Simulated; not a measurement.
# Sc4Si8Rh3, r2SCAN: a self-consistent calculation at fixed positions

Program: an electronic-structure code (development build), plane waves with its own PAW datasets. The cell is a crystal's, with a point defect. It was generated, and needn't be a real material.

## Input

Lengths are in Å, energies in eV and positions fractional. Keys for the starting density, mixing and convergence are left out.

```yaml
crystal:
  lattice:
    - [6.110146, 0.031423, 0.023809]
    - [0.020101, 3.968903, -0.175597]
    - [0.036012, -0.415193, 9.428842]
  atoms:
    - { symbol: Sc, position: [0.202585, 0.257491, 0.298642] }
    - { symbol: Sc, position: [0.294797, 0.732116, 0.797865] }
    - { symbol: Sc, position: [0.755341, 0.261815, 0.191242] }
    - { symbol: Sc, position: [0.762717, 0.791258, 0.675506] }
    - { symbol: Si, position: [0.241775, 0.287462, 0.038588] }
    - { symbol: Si, position: [0.2448, 0.762918, 0.525346] }
    - { symbol: Si, position: [0.706789, 0.268299, 0.481027] }
    - { symbol: Si, position: [0.749273, 0.801172, 0.005282] }
    - { symbol: Rh, position: [0.616998, 0.299839, 0.90448] }
    - { symbol: Rh, position: [0.917374, 0.762227, 0.396222] }
    - { symbol: Rh, position: [0.433364, 0.730917, 0.065559] }
    - { symbol: Si, position: [0.983734, 0.327041, 0.842965] }
    - { symbol: Si, position: [0.566699, 0.723656, 0.360821] }
    - { symbol: Si, position: [0.442245, 0.231502, 0.659255] }
    - { symbol: Si, position: [0.065831, 0.780802, 0.142383] }
kpoints:
  mp_grid: { grid: [3, 5, 2], shift: [0.0, 0.0, 0.0] }
magnetization:
  spin_polarized: false
scf:
  occupations: { method: methfessel_paxton, width: 0.0114 }
  lower_state_search: "off"
hamiltonian:
  pseudopotentials: { kind: paw }
  xc: r2scan
basis:
  ecutwfc: 500
```

## Result

- Free energy: -32926.3333 eV per cell, -2195.0889 eV per atom (its zero depends on the PAW datasets)
- Energy extrapolated to zero smearing: -32926.3333 eV per cell
- Valence electrons: 127
- k-points at the start of the run: 16
- Spin: not polarised

Electrons near each atom are the smooth valence density's integral over a sphere (radii in Å: Sc 1.40, Si 1.40, Rh 1.40). The spheres may overlap, only waves up to 11 Å⁻¹ are summed, and the values aren't ionic charges.

| Atom | Electrons |
|---|---|
| Sc 1 | 9.85 |
| Sc 2 | 9.93 |
| Sc 3 | 9.90 |
| Sc 4 | 9.66 |
| Si 5 | 4.20 |
| Si 6 | 3.53 |
| Si 7 | 3.80 |
| Si 8 | 4.57 |
| Rh 9 | 16.88 |
| Rh 10 | 16.87 |
| Rh 11 | 17.19 |
| Si 12 | 3.59 |
| Si 13 | 3.92 |
| Si 14 | 3.72 |
| Si 15 | 4.00 |

Long-wave Fourier components of the smooth valence density, as its integral over the cell times exp(-iG·r), in electrons:

| h k l | d, Å | Re | Im |
|---|---|---|---|
| 0 0 1 | 9.401 | 14.3 | -7.89 |
| 1 0 0 | 6.110 | -11.0 | 11.4 |
| 1 0 1 | 5.143 | -28.3 | -17.0 |
| 1 0 -1 | 5.103 | -23.8 | 8.35 |
| 0 0 2 | 4.700 | -0.91 | 11.9 |
| 0 1 0 | 3.957 | -4.98 | 13.3 |
| 0 1 -1 | 3.768 | -2.91 | -8.95 |
| 1 0 2 | 3.741 | -11.6 | 13.0 |
| 1 0 -2 | 3.711 | -7.06 | -5.87 |
| 0 1 1 | 3.537 | -9.97 | -10.3 |
| 1 1 0 | 3.338 | 11.1 | 5.61 |
| 1 -1 0 | 3.305 | -1.65 | -3.23 |
| 1 1 -1 | 3.217 | 26.3 | -18.8 |
| 1 -1 1 | 3.197 | -14.4 | 3.43 |

This state isn't known to be the ground state.
